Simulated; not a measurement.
# Co3Ba3O6, RPBE: a self-consistent calculation at fixed positions

Program: an electronic-structure code (development build), plane waves with its own PAW datasets. The cell matches entry 2310969 of the Crystallography Open Database, at 0.993 times its volume per atom.

## Input

Lengths are in Å, energies in eV and positions fractional. Keys for the starting density, mixing and convergence are left out.

```yaml
crystal:
  lattice:
    - [5.83574834, 0.0, 0.0]
    - [-2.91787417, 5.0539077, 0.0]
    - [0.0, 0.0, 6.7136045]
  atoms:
    - { symbol: Co, position: [0.5, 0.0, 0.3333] }
    - { symbol: Co, position: [0.0, 0.5, 0.66663] }
    - { symbol: Co, position: [0.5, 0.5, 0.99997] }
    - { symbol: Ba, position: [0.65, 0.0, 0.8333] }
    - { symbol: Ba, position: [0.0, 0.65, 0.16663] }
    - { symbol: Ba, position: [0.35, 0.35, 0.49997] }
    - { symbol: O, position: [0.41, 0.19, 0.15] }
    - { symbol: O, position: [0.81, 0.22, 0.48333] }
    - { symbol: O, position: [0.78, 0.59, 0.81667] }
    - { symbol: O, position: [0.19, 0.41, 0.85] }
    - { symbol: O, position: [0.22, 0.81, 0.51667] }
    - { symbol: O, position: [0.59, 0.78, 0.18333] }
kpoints:
  mp_grid: { grid: [4, 4, 3], shift: [0.0, 0.0, 0.5] }
magnetization:
  spin_polarized: false
scf:
  occupations: { method: fermi_dirac }
  lower_state_search: "off"
hamiltonian:
  pseudopotentials: { kind: paw }
  xc: rpbe
basis:
  ecutwfc: 420
```

## Result

- Free energy: -36687.3146 eV per cell, -3057.2762 eV per atom (its zero depends on the PAW datasets)
- Energy extrapolated to zero smearing: -36687.1173 eV per cell
- Valence electrons: 117
- k-points at the start of the run: 10
- Spin: not polarised

Electrons near each atom are the smooth valence density's integral over a sphere (radii in Å: Co 1.39, Ba 1.40, O 0.95). The spheres may overlap, only waves up to 11 Å⁻¹ are summed, and the values aren't ionic charges.

| Atom | Electrons |
|---|---|
| Co 1 | 17.51 |
| Co 2 | 17.51 |
| Co 3 | 17.51 |
| Ba 4 | 7.45 |
| Ba 5 | 7.45 |
| Ba 6 | 7.45 |
| O 7 | 5.65 |
| O 8 | 5.65 |
| O 9 | 5.65 |
| O 10 | 5.65 |
| O 11 | 5.65 |
| O 12 | 5.65 |

Long-wave Fourier components of the smooth valence density, as the integral over the cell of the density times exp(-iG·r), in electrons:

| h k l | d, Å | Re | Im |
|---|---|---|---|
| 0 1 0 | 5.054 | -19.4 | 0.00 |
| 1 0 0 | 5.054 | -19.4 | 0.00 |
| 1 -1 0 | 5.054 | -19.4 | 0.00 |
| 0 1 1 | 4.038 | -12.5 | -21.7 |
| 0 1 -1 | 4.038 | -18.9 | 32.7 |
| 1 0 1 | 4.038 | -18.9 | 32.7 |
| 1 0 -1 | 4.038 | -12.5 | -21.7 |
| 1 -1 1 | 4.038 | 25.0 | 0.00 |
| 1 -1 -1 | 4.038 | 37.8 | -0.01 |
| 1 1 0 | 2.918 | -21.8 | 5.45 |
| 1 -2 0 | 2.918 | -21.8 | 5.45 |
| 2 -1 0 | 2.918 | -21.8 | -5.45 |
| 0 1 2 | 2.796 | -6.00 | 10.4 |
| 0 1 -2 | 2.796 | -13.3 | -22.9 |

This state isn't known to be the ground state. Spin polarisation was switched off, and a magnetic state may lie much lower.
